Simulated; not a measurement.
# K2O8S2, PBE: a self-consistent calculation at fixed positions

Program: an electronic-structure code (development build), plane waves with its own PAW datasets. The cell is disordered. It was generated, and needn't be a real material.

## Input

Lengths are in Å, energies in eV and positions fractional. Keys for the starting density, mixing and convergence are left out.

```yaml
crystal:
  lattice:
    - [5.531722, -0.044809, 0.538825]
    - [0.879772, 6.383663, -0.32927]
    - [0.449673, -0.174746, 5.712355]
  atoms:
    - { symbol: K, position: [0.594509, 0.320409, 0.988193] }
    - { symbol: K, position: [0.290492, 0.674102, 0.567315] }
    - { symbol: O, position: [0.939462, 0.699219, 0.212912] }
    - { symbol: O, position: [0.482501, 0.793501, 0.012706] }
    - { symbol: O, position: [0.715569, 0.899139, 0.451802] }
    - { symbol: O, position: [0.920246, 0.390426, 0.549969] }
    - { symbol: O, position: [0.060255, 0.356879, 0.153433] }
    - { symbol: O, position: [0.231636, 0.045025, 0.90623] }
    - { symbol: O, position: [0.922078, 0.935105, 0.015719] }
    - { symbol: O, position: [0.119572, 0.318502, 0.804744] }
    - { symbol: S, position: [0.410718, 0.167803, 0.50058] }
    - { symbol: S, position: [0.039018, 0.069575, 0.34811] }
kpoints:
  mp_grid: { grid: [4, 3, 3], shift: [0.5, 0.0, 0.0] }
magnetization:
  spin_polarized: false
scf:
  occupations: { method: fermi_dirac }
  lower_state_search: "off"
hamiltonian:
  pseudopotentials: { kind: paw }
  xc: pbe
basis:
  ecutwfc: 420
```

## Result

- Free energy: -9390.9201 eV per cell, -782.5767 eV per atom (its zero depends on the PAW datasets)
- Energy extrapolated to zero smearing: -9390.7970 eV per cell
- Valence electrons: 78
- k-points at the start of the run: 18
- Spin: not polarised

Electrons near each atom are the smooth valence density's integral over a sphere (radii in Å: K 1.40, O 0.95, S 1.32). The spheres may overlap, only waves up to 11 Å⁻¹ are summed, and the values aren't ionic charges.

| Atom | Electrons |
|---|---|
| K 1 | 7.83 |
| K 2 | 7.82 |
| O 3 | 5.16 |
| O 4 | 5.19 |
| O 5 | 5.26 |
| O 6 | 5.25 |
| O 7 | 5.24 |
| O 8 | 5.20 |
| O 9 | 5.19 |
| O 10 | 5.25 |
| S 11 | 4.93 |
| S 12 | 4.74 |

Long-wave Fourier components of the smooth valence density, as its integral over the cell times exp(-iG·r), in electrons:

| h k l | d, Å | Re | Im |
|---|---|---|---|
| 0 1 0 | 6.375 | 4.63 | -4.60 |
| 0 0 1 | 5.619 | 4.73 | -2.66 |
| 1 0 0 | 5.420 | 10.2 | -5.57 |
| 1 1 0 | 4.442 | -5.45 | -3.97 |
| 0 1 -1 | 4.427 | -2.72 | -1.20 |
| 1 0 1 | 4.322 | 7.69 | -6.42 |
| 0 1 1 | 4.032 | 8.91 | -5.52 |
| 1 -1 0 | 3.875 | 0.32 | 5.66 |
| 1 1 1 | 3.641 | 9.20 | -0.58 |
| 1 0 -1 | 3.583 | -9.07 | 6.16 |
| 1 -1 1 | 3.517 | 6.03 | -10.3 |
| 1 1 -1 | 3.347 | -2.54 | -6.13 |
| 0 2 0 | 3.188 | -8.55 | 12.5 |
| 1 -1 -1 | 2.940 | 8.98 | -3.84 |

This state isn't known to be the ground state.
